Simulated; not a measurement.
# Sm3As3, a composed functional: a self-consistent calculation at fixed positions

Program: an electronic-structure code (development build), plane waves with its own PAW datasets. The cell is a slab in vacuum. It was generated, and needn't be a real material.

## Input

Lengths are in Å, energies in eV and positions fractional. Keys for the starting density, mixing and convergence are left out.

```yaml
crystal:
  lattice:
    - [4.264558, 0.0, 0.0]
    - [-2.223949, -3.632092, 0.0]
    - [0.0, 0.0, 25.50687747]
  atoms:
    - { symbol: Sm, position: [0.771139, 0.226224, 0.40043185] }
    - { symbol: Sm, position: [0.380614, 0.552338, 0.5375328] }
    - { symbol: Sm, position: [0.069427, 0.909158, 0.66675654] }
    - { symbol: As, position: [0.4171, 0.587965, 0.33324346] }
    - { symbol: As, position: [0.098207, 0.951098, 0.46507715] }
    - { symbol: As, position: [0.750977, 0.234411, 0.60346776] }
kpoints:
  mp_grid: { grid: [5, 5, 1], shift: [0.5, 0.5, 0.0] }
magnetization:
  spin_polarized: false
scf:
  occupations: { method: fermi_dirac }
  lower_state_search: "off"
hamiltonian:
  pseudopotentials: { kind: paw }
  xc:
    exchange: { pbe: { weight: 1.0, kappa: 0.883, mu: 0.2267 } }
    correlation: lda
efield:
  axis: 3
  dipole_correction: true
basis:
  ecutwfc: 420
```

## Result

- Free energy: -39662.9996 eV per cell, -6610.4999 eV per atom (its zero depends on the PAW datasets)
- Energy extrapolated to zero smearing: -39662.4421 eV per cell
- Valence electrons: 93
- k-points at the start of the run: 13
- Spin: not polarised

Electrons near each atom are the smooth valence density's integral over a sphere (radii in Å: Sm 1.40, As 1.40). The spheres may overlap, only waves up to 11 Å⁻¹ are summed, and the values aren't ionic charges.

| Atom | Electrons |
|---|---|
| Sm 1 | 13.72 |
| Sm 2 | 13.71 |
| Sm 3 | 13.72 |
| As 4 | 13.85 |
| As 5 | 14.24 |
| As 6 | 14.32 |

Long-wave Fourier components of the smooth valence density, as its integral over the cell times exp(-iG·r), in electrons:

| h k l | d, Å | Re | Im |
|---|---|---|---|
| 0 0 1 | 25.507 | -69.9 | 0.96 |
| 0 0 2 | 12.753 | 20.6 | -0.92 |
| 0 0 3 | 8.502 | 16.0 | 0.23 |
| 0 0 4 | 6.377 | -19.5 | 0.50 |
| 0 0 5 | 5.101 | 2.11 | -1.42 |
| 0 0 6 | 4.251 | 10.2 | 2.67 |
| 1 -1 0 | 3.718 | 1.38 | 5.33 |
| 1 -1 1 | 3.679 | 13.1 | -5.31 |
| 1 -1 -1 | 3.679 | -12.9 | -2.37 |
| 0 0 7 | 3.644 | -5.34 | -3.58 |
| 1 0 0 | 3.637 | 2.74 | -1.97 |
| 0 1 0 | 3.632 | 2.84 | -3.30 |
| 1 0 1 | 3.600 | -4.66 | 12.8 |
| 1 0 -1 | 3.600 | -0.72 | -10.9 |

This state isn't known to be the ground state.
